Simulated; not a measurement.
# Cu2Ca3Zn2C4, a composed functional: a self-consistent calculation at fixed positions

Program: an electronic-structure code (development build), plane waves with its own PAW datasets. The cell is a known structure type with other elements put in, then strained and with its atoms displaced. It was generated, and needn't be a real material.

## Input

Lengths are in Å, energies in eV and positions fractional. Keys for the starting density, mixing and convergence are left out.

```yaml
crystal:
  lattice:
    - [3.702159, 0.009681, 0.006455]
    - [-1.842695, 3.200928, 0.011483]
    - [0.023368, 0.061494, 13.343933]
  atoms:
    - { symbol: Cu, position: [0.335726, 0.680553, 0.146052] }
    - { symbol: Cu, position: [0.616257, 0.251217, 0.865566] }
    - { symbol: Ca, position: [0.003589, 0.005307, 0.008117] }
    - { symbol: Zn, position: [0.373666, 0.728112, 0.576368] }
    - { symbol: Zn, position: [0.664083, 0.339993, 0.455394] }
    - { symbol: C, position: [0.317683, 0.679988, 0.881956] }
    - { symbol: C, position: [0.578093, 0.307433, 0.135457] }
    - { symbol: Ca, position: [0.99284, 0.024284, 0.274788] }
    - { symbol: Ca, position: [0.998384, 0.058518, 0.729321] }
    - { symbol: C, position: [0.353255, 0.662894, 0.39383] }
    - { symbol: C, position: [0.669434, 0.342915, 0.595857] }
kpoints:
  mp_grid: { grid: [6, 6, 2], shift: [0.5, 0.5, 0.0] }
magnetization:
  spin_polarized: false
scf:
  occupations: { method: fermi_dirac }
  lower_state_search: "off"
hamiltonian:
  pseudopotentials: { kind: paw }
  xc: { exchange: b88, correlation: lyp }
basis:
  ecutwfc: 420
```

## Result

- Free energy: -26394.6074 eV per cell, -2399.5098 eV per atom (its zero depends on the PAW datasets)
- Energy extrapolated to zero smearing: -26394.4779 eV per cell
- Valence electrons: 108
- k-points at the start of the run: 36
- Spin: not polarised

Electrons near each atom are the smooth valence density's integral over a sphere (radii in Å: Cu 1.40, Ca 1.40, Zn 1.40, C 1.06). The spheres may overlap, only waves up to 11 Å⁻¹ are summed, and the values aren't ionic charges.

| Atom | Electrons |
|---|---|
| Cu 1 | 18.96 |
| Cu 2 | 18.99 |
| Ca 3 | 8.63 |
| Zn 4 | 11.66 |
| Zn 5 | 11.76 |
| C 6 | 3.63 |
| C 7 | 3.58 |
| Ca 8 | 8.62 |
| Ca 9 | 8.60 |
| C 10 | 3.47 |
| C 11 | 3.74 |

Long-wave Fourier components of the smooth valence density, as its integral over the cell times exp(-iG·r), in electrons:

| h k l | d, Å | Re | Im |
|---|---|---|---|
| 0 0 1 | 13.344 | 8.13 | 0.33 |
| 0 0 2 | 6.672 | 2.90 | -2.96 |
| 0 0 3 | 4.448 | -26.1 | 5.31 |
| 0 0 4 | 3.336 | -20.4 | 2.53 |
| 1 0 0 | 3.213 | -17.8 | -2.34 |
| 0 1 0 | 3.206 | 0.38 | -3.48 |
| 1 -1 0 | 3.199 | -14.4 | 3.22 |
| 1 0 1 | 3.129 | -10.7 | -7.08 |
| 0 1 1 | 3.123 | 22.9 | 3.15 |
| 1 0 -1 | 3.119 | 14.3 | -1.37 |
| 1 -1 -1 | 3.112 | -9.98 | 4.50 |
| 0 1 -1 | 3.111 | -9.56 | -6.80 |
| 1 -1 1 | 3.110 | 12.6 | -2.82 |
| 1 0 2 | 2.904 | -32.4 | 3.81 |

This state isn't known to be the ground state.
